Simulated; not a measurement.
# Ge2ThRu2, PBE: a self-consistent calculation at fixed positions

Program: an electronic-structure code (development build), plane waves with its own PAW datasets. The cell matches entry 1539361 of the Crystallography Open Database, at 1.025 times its volume per atom.

## Input

Lengths are in Å, energies in eV and positions fractional. Keys for the starting density, mixing and convergence are left out.

```yaml
crystal:
  lattice:
    - [0.0, 4.299195, 0.0]
    - [4.299195, 0.0, 0.0]
    - [2.149597, 2.149597, -5.01203]
  atoms:
    - { symbol: Ge, position: [0.375, 0.375, 0.25] }
    - { symbol: Ge, position: [0.625, 0.625, 0.75] }
    - { symbol: Th, position: [0.0, 0.0, 0.0] }
    - { symbol: Ru, position: [0.75, 0.25, 0.5] }
    - { symbol: Ru, position: [0.25, 0.75, 0.5] }
kpoints:
  mp_grid: { grid: [5, 5, 4], shift: [0.5, 0.5, 0.0] }
magnetization:
  spin_polarized: false
scf:
  occupations: { method: fermi_dirac, width: 0.0541 }
  lower_state_search: "off"
hamiltonian:
  pseudopotentials: { kind: paw }
  xc: pbe
basis:
  ecutwfc: 420
```

## Result

- Free energy: -33584.3428 eV per cell, -6716.8686 eV per atom (its zero depends on the PAW datasets)
- Energy extrapolated to zero smearing: -33584.3285 eV per cell
- Valence electrons: 72
- k-points at the start of the run: 33
- Spin: not polarised

Electrons near each atom are the smooth valence density's integral over a sphere (radii in Å: Ge 1.40, Th 1.40, Ru 1.40). The spheres may overlap, only waves up to 11 Å⁻¹ are summed, and the values aren't ionic charges.

| Atom | Electrons |
|---|---|
| Ge 1 | 13.43 |
| Ge 2 | 13.43 |
| Th 3 | 8.47 |
| Ru 4 | 15.33 |
| Ru 5 | 15.33 |

Long-wave Fourier components of the smooth valence density, as its integral over the cell times exp(-iG·r), in electrons:

| h k l | d, Å | Re | Im |
|---|---|---|---|
| 0 0 1 | 5.012 | -18.8 | 0.00 |
| 0 1 0 | 3.951 | -9.68 | 0.00 |
| 0 1 1 | 3.951 | -9.68 | 0.00 |
| 1 0 0 | 3.951 | -9.68 | 0.00 |
| 1 0 1 | 3.951 | -9.68 | 0.00 |
| 1 -1 0 | 3.040 | 3.75 | 0.00 |
| 1 1 1 | 3.040 | 3.74 | 0.00 |
| 0 1 2 | 2.638 | 15.4 | 0.00 |
| 1 0 2 | 2.638 | 15.4 | 0.00 |
| 0 1 -1 | 2.638 | 15.4 | 0.00 |
| 1 0 -1 | 2.638 | 15.4 | 0.00 |
| 1 1 2 | 2.599 | 19.3 | 0.00 |
| 1 -1 1 | 2.599 | 19.3 | 0.00 |
| 1 -1 -1 | 2.599 | 19.3 | 0.00 |

This state isn't known to be the ground state.
